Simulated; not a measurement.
# YN3, PBE: a self-consistent calculation at fixed positions

Program: an electronic-structure code (development build), plane waves with its own PAW datasets. The cell is a known structure type with other elements put in, then strained and with its atoms displaced. It was generated, and needn't be a real material.

## Input

Lengths are in Å, energies in eV and positions fractional. Keys for the starting density, mixing and convergence are left out.

```yaml
crystal:
  lattice:
    - [3.555293, -0.012447, -0.064476]
    - [-0.012447, 3.69576, -0.020279]
    - [-0.064476, -0.020279, 3.725168]
  atoms:
    - { symbol: "Y", position: [0.019323, 0.965065, 0.047436] }
    - { symbol: "N", position: [0.968172, 0.51351, 0.564564] }
    - { symbol: "N", position: [0.512551, 0.974112, 0.446725] }
    - { symbol: "N", position: [0.47499, 0.517489, 0.944046] }
kpoints:
  mp_grid: { grid: [5, 5, 5], shift: [0.5, 0.0, 0.0] }
magnetization:
  spin_polarized: false
scf:
  occupations: { method: fermi_dirac }
  lower_state_search: "off"
hamiltonian:
  pseudopotentials: { kind: paw }
  xc: pbe
basis:
  ecutwfc: 420
```

## Result

- Free energy: -4995.5492 eV per cell, -1248.8873 eV per atom (its zero depends on the PAW datasets)
- Energy extrapolated to zero smearing: -4995.5050 eV per cell
- Valence electrons: 26
- k-points at the start of the run: 63
- Spin: not polarised

Electrons near each atom are the smooth valence density's integral over a sphere (radii in Å: Y 1.40, N 1.02). The spheres may overlap, only waves up to 11 Å⁻¹ are summed, and the values aren't ionic charges.

| Atom | Electrons |
|---|---|
| Y 1 | 8.99 |
| N 2 | 4.34 |
| N 3 | 4.43 |
| N 4 | 4.38 |

Long-wave Fourier components of the smooth valence density, as its integral over the cell times exp(-iG·r), in electrons:

| h k l | d, Å | Re | Im |
|---|---|---|---|
| 0 0 1 | 3.723 | 2.70 | -0.39 |
| 0 1 0 | 3.696 | 2.61 | 2.78 |
| 1 0 0 | 3.554 | 2.43 | -0.32 |
| 0 1 -1 | 2.638 | 1.14 | 4.95 |
| 1 0 -1 | 2.618 | 1.77 | -1.49 |
| 0 1 1 | 2.608 | 1.55 | -3.72 |
| 1 -1 0 | 2.571 | 1.29 | -0.84 |
| 1 1 0 | 2.552 | 1.46 | 0.03 |
| 1 0 1 | 2.526 | 1.34 | -1.76 |
| 1 1 -1 | 2.139 | 9.11 | 1.13 |
| 1 -1 -1 | 2.133 | 8.88 | -0.11 |
| 1 -1 1 | 2.098 | 8.49 | -0.68 |
| 1 1 1 | 2.073 | 8.77 | 0.42 |
| 0 0 2 | 1.862 | 5.78 | -0.33 |

This state isn't known to be the ground state.
